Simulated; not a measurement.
# P2Sm, a composed functional: a self-consistent calculation at fixed positions

Program: an electronic-structure code (development build), plane waves with its own PAW datasets. The cell is a known structure type with other elements put in, then strained and with its atoms displaced. It was generated, and needn't be a real material.

## Input

Lengths are in Å, energies in eV and positions fractional. Keys for the starting density, mixing and convergence are left out.

```yaml
crystal:
  lattice:
    - [4.32743, -0.054368, 0.029603]
    - [-2.210799, 3.55814, 0.00192]
    - [0.029644, 0.019335, 4.335749]
  atoms:
    - { symbol: P, position: [0.324254, 0.692288, 0.534322] }
    - { symbol: P, position: [0.734455, 0.361064, 0.512997] }
    - { symbol: Sm, position: [0.022872, 0.968902, 0.027399] }
kpoints:
  mp_grid: { grid: [5, 5, 4], shift: [0.5, 0.0, 0.5] }
magnetization:
  spin_polarized: false
scf:
  occupations: { method: gaussian, width: 0.0143 }
  lower_state_search: "off"
hamiltonian:
  pseudopotentials: { kind: paw }
  xc: { exchange: { pbe: 0.29, rpw86: 0.71 }, correlation: vwn5 }
basis:
  ecutwfc: 420
```

## Result

- Free energy: -9918.9233 eV per cell, -3306.3078 eV per atom (its zero depends on the PAW datasets)
- Energy extrapolated to zero smearing: -9918.9229 eV per cell
- Valence electrons: 26
- k-points at the start of the run: 50
- Spin: not polarised

Electrons near each atom are the smooth valence density's integral over a sphere (radii in Å: P 1.39, Sm 1.40). The spheres may overlap, only waves up to 11 Å⁻¹ are summed, and the values aren't ionic charges.

| Atom | Electrons |
|---|---|
| P 1 | 4.75 |
| P 2 | 4.75 |
| Sm 3 | 13.70 |

Long-wave Fourier components of the smooth valence density, as its integral over the cell times exp(-iG·r), in electrons:

| h k l | d, Å | Re | Im |
|---|---|---|---|
| 0 0 1 | 4.335 | 5.16 | -1.05 |
| 1 -1 0 | 3.732 | 6.17 | -3.45 |
| 1 0 0 | 3.647 | 8.72 | -1.20 |
| 0 1 0 | 3.530 | 7.28 | 2.41 |
| 1 -1 1 | 2.838 | 9.22 | -4.39 |
| 1 -1 -1 | 2.819 | 10.4 | -1.06 |
| 1 0 1 | 2.814 | 8.80 | -2.90 |
| 1 0 -1 | 2.768 | 8.63 | 0.21 |
| 0 1 1 | 2.750 | 9.26 | -0.23 |
| 0 1 -1 | 2.725 | 9.04 | 2.80 |
| 0 0 2 | 2.168 | 6.39 | -2.25 |
| 2 -1 0 | 2.163 | 6.34 | -2.95 |
| 1 -2 0 | 2.090 | 5.76 | -2.66 |
| 1 1 0 | 2.045 | 6.28 | -0.08 |

This state isn't known to be the ground state.
